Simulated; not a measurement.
# AgNiO3, PBE0: a self-consistent calculation at fixed positions

Program: an electronic-structure code (development build), plane waves with its own PAW datasets. The cell is a known structure type with other elements put in, at an estimated volume. It was generated, and needn't be a real material.

## Input

Lengths are in Å, energies in eV and positions fractional. Keys for the starting density, mixing and convergence are left out.

```yaml
crystal:
  lattice:
    - [3.55562531, 0.0, 0.0]
    - [0.0, 3.55562531, 0.0]
    - [0.0, 0.0, 4.38772861]
  atoms:
    - { symbol: Ag, position: [0.0, 0.0, 0.0] }
    - { symbol: Ni, position: [0.5, 0.5, 0.5674], spin: 2.0 }
    - { symbol: O, position: [0.5, 0.5, 0.2102] }
    - { symbol: O, position: [0.5, 0.0, 0.6915] }
    - { symbol: O, position: [0.0, 0.5, 0.6915] }
kpoints:
  mp_grid: { grid: [5, 5, 4], shift: [0, 0, 0] }
magnetization:
  spin_polarized: true
scf:
  occupations: { method: fermi_dirac }
hamiltonian:
  pseudopotentials: { kind: paw }
  xc: pbe0
basis:
  ecutwfc: 420
```

## Result

- Free energy: -15124.3138 eV per cell, -3024.8628 eV per atom (its zero depends on the PAW datasets)
- Energy extrapolated to zero smearing: -15124.3119 eV per cell
- Valence electrons: 55
- k-points at the start of the run: 18
- Spin: collinear
- Total spin moment of the cell: about 5.0 μB

Electrons near each atom are the smooth valence density's integral over a sphere (radii in Å: Ag 1.40, Ni 1.38, O 0.95). The spheres may overlap, only waves up to 11 Å⁻¹ are summed, and the values aren't ionic charges. The spin moments are the program's own, from other spheres that don't overlap.

| Atom | Electrons | Spin moment, μB |
|---|---|---|
| Ag 1 | 18.03 | 0.29 |
| Ni 2 | 19.66 | 2.00 |
| O 3 | 5.68 | 0.80 |
| O 4 | 5.67 | 0.71 |
| O 5 | 5.67 | 0.72 |

Long-wave Fourier components of the smooth valence density, as its integral over the cell times exp(-iG·r), in electrons:

| h k l | d, Å | Re | Im |
|---|---|---|---|
| 0 0 1 | 4.388 | -1.02 | 11.1 |
| 0 1 0 | 3.556 | -5.09 | 0.00 |
| 1 0 0 | 3.556 | -5.10 | 0.00 |
| 0 1 1 | 2.763 | 22.6 | -1.18 |
| 0 1 -1 | 2.763 | 22.6 | 1.18 |
| 1 0 1 | 2.763 | 22.6 | -1.19 |
| 1 0 -1 | 2.763 | 22.6 | 1.19 |
| 1 1 0 | 2.514 | 19.1 | 0.00 |
| 1 -1 0 | 2.514 | 19.1 | 0.00 |
| 0 0 2 | 2.194 | 9.14 | -14.4 |
| 1 1 1 | 2.182 | 2.56 | -4.98 |
| 1 1 -1 | 2.182 | 2.56 | 4.98 |
| 1 -1 1 | 2.182 | 2.56 | -4.98 |
| 1 -1 -1 | 2.182 | 2.56 | 4.98 |

This state isn't known to be the ground state.
